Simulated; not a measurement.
# Pt2Al2B2, r2SCAN0: a self-consistent calculation at fixed positions

Program: an electronic-structure code (development build), plane waves with its own PAW datasets. The cell is a known structure type with other elements put in, then strained and with its atoms displaced. It was generated, and needn't be a real material.

## Input

Lengths are in Å, energies in eV and positions fractional. Keys for the starting density, mixing and convergence are left out.

```yaml
crystal:
  lattice:
    - [3.091714, 0.02384, 0.014444]
    - [1.494084, -6.499707, 0.031609]
    - [-0.013994, 0.01088, -3.029803]
  atoms:
    - { symbol: Pt, position: [0.878325, 0.197774, 0.762755] }
    - { symbol: Pt, position: [0.088761, 0.809569, 0.231535] }
    - { symbol: Al, position: [0.358131, 0.414553, 0.321195] }
    - { symbol: Al, position: [0.648856, 0.614789, 0.75372] }
    - { symbol: B, position: [0.412604, 0.094691, 0.289146] }
    - { symbol: B, position: [0.5918, 0.931496, 0.753963] }
kpoints:
  mp_grid: { grid: [4, 2, 4], shift: [0, 0, 0] }
magnetization:
  spin_polarized: false
scf:
  occupations: { method: fermi_dirac }
hamiltonian:
  pseudopotentials: { kind: paw }
  xc: r2scan0
basis:
  ecutwfc: 500
```

## Result

The hybrid ran on the mesh above. Its free energy and density were then corrected to a 6×3×6 mesh, by adding the change that an r2SCAN run showed between the two meshes.

- Free energy: -26456.9600 eV per cell, -4409.4933 eV per atom (its zero depends on the PAW datasets)
- Valence electrons: 48
- k-points at the start of the run: 20
- Spin: not polarised

Electrons near each atom are the smooth valence density's integral over a sphere (radii in Å: Pt 1.40, Al 1.40, B 1.15). The spheres may overlap, only waves up to 11 Å⁻¹ are summed, and the values aren't ionic charges.

| Atom | Electrons |
|---|---|
| Pt 1 | 17.72 |
| Pt 2 | 17.70 |
| Al 3 | 3.12 |
| Al 4 | 3.19 |
| B 5 | 3.34 |
| B 6 | 3.41 |

Long-wave Fourier components of the smooth valence density, as its integral over the cell times exp(-iG·r), in electrons:

| h k l | d, Å | Re | Im |
|---|---|---|---|
| 0 1 0 | 6.511 | 11.9 | -0.29 |
| 0 2 0 | 3.256 | -15.9 | 0.46 |
| 0 0 1 | 3.030 | 1.55 | 0.16 |
| 1 0 0 | 3.018 | 14.1 | 1.86 |
| 1 1 0 | 2.997 | 15.7 | 1.78 |
| 0 1 -1 | 2.755 | -16.6 | 0.93 |
| 0 1 1 | 2.739 | 17.7 | 0.36 |
| 1 -1 0 | 2.537 | -6.14 | -0.76 |
| 1 2 0 | 2.499 | -5.41 | 0.06 |
| 0 2 -1 | 2.226 | -9.70 | 0.65 |
| 0 2 1 | 2.210 | 7.09 | 0.23 |
| 0 3 0 | 2.170 | -12.7 | 0.87 |
| 1 0 -1 | 2.146 | 10.7 | 0.94 |
| 1 1 -1 | 2.142 | -6.00 | -0.38 |

This state isn't known to be the ground state.
